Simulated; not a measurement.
# In2La4, PBE: a self-consistent calculation at fixed positions

Program: an electronic-structure code (development build), plane waves with its own PAW datasets. The cell is a known structure type with other elements put in, then strained and with its atoms displaced. It was generated, and needn't be a real material.

## Input

Lengths are in Å, energies in eV and positions fractional. Keys for the starting density, mixing and convergence are left out.

```yaml
crystal:
  lattice:
    - [5.42946, 0.018156, -0.044006]
    - [-2.699006, 4.897085, 0.000822]
    - [-0.05509, -0.030619, 6.794913]
  atoms:
    - { symbol: In, position: [0.313355, 0.654191, 0.243921] }
    - { symbol: In, position: [0.657887, 0.30775, 0.758904] }
    - { symbol: La, position: [0.343275, 0.691996, 0.728602] }
    - { symbol: La, position: [0.678007, 0.344528, 0.243295] }
    - { symbol: La, position: [0.999593, 0.013161, 0.021903] }
    - { symbol: La, position: [0.013846, 0.996559, 0.512843] }
kpoints:
  mp_grid: { grid: [4, 4, 3], shift: [0.0, 0.5, 0.5] }
magnetization:
  spin_polarized: false
scf:
  occupations: { method: fermi_dirac }
  lower_state_search: "off"
hamiltonian:
  pseudopotentials: { kind: paw }
  xc: pbe
basis:
  ecutwfc: 420
```

## Result

- Free energy: -36197.9140 eV per cell, -6032.9857 eV per atom (its zero depends on the PAW datasets)
- Energy extrapolated to zero smearing: -36197.7800 eV per cell
- Valence electrons: 70
- k-points at the start of the run: 24
- Spin: not polarised

Electrons near each atom are the smooth valence density's integral over a sphere (radii in Å: In 1.40, La 1.40). The spheres may overlap, only waves up to 11 Å⁻¹ are summed, and the values aren't ionic charges.

| Atom | Electrons |
|---|---|
| In 1 | 11.60 |
| In 2 | 11.59 |
| La 3 | 8.31 |
| La 4 | 8.32 |
| La 5 | 8.30 |
| La 6 | 8.32 |

Long-wave Fourier components of the smooth valence density, as its integral over the cell times exp(-iG·r), in electrons:

| h k l | d, Å | Re | Im |
|---|---|---|---|
| 0 0 1 | 6.794 | 0.22 | -0.58 |
| 0 1 0 | 4.906 | -1.81 | -0.83 |
| 1 0 0 | 4.763 | -2.54 | -1.00 |
| 1 -1 0 | 4.737 | -5.26 | -0.20 |
| 0 1 -1 | 3.994 | -6.31 | -4.66 |
| 0 1 1 | 3.961 | 5.71 | 1.13 |
| 1 0 -1 | 3.934 | 6.15 | 3.98 |
| 1 -1 -1 | 3.904 | -5.94 | 1.40 |
| 1 -1 1 | 3.868 | 5.57 | -1.03 |
| 1 0 1 | 3.867 | -6.40 | -0.97 |
| 0 0 2 | 3.397 | -16.8 | -3.43 |
| 1 1 0 | 2.809 | 27.8 | 1.20 |
| 0 1 -2 | 2.804 | 14.6 | 1.26 |
| 1 -2 0 | 2.794 | 27.6 | -0.84 |

This state isn't known to be the ground state.
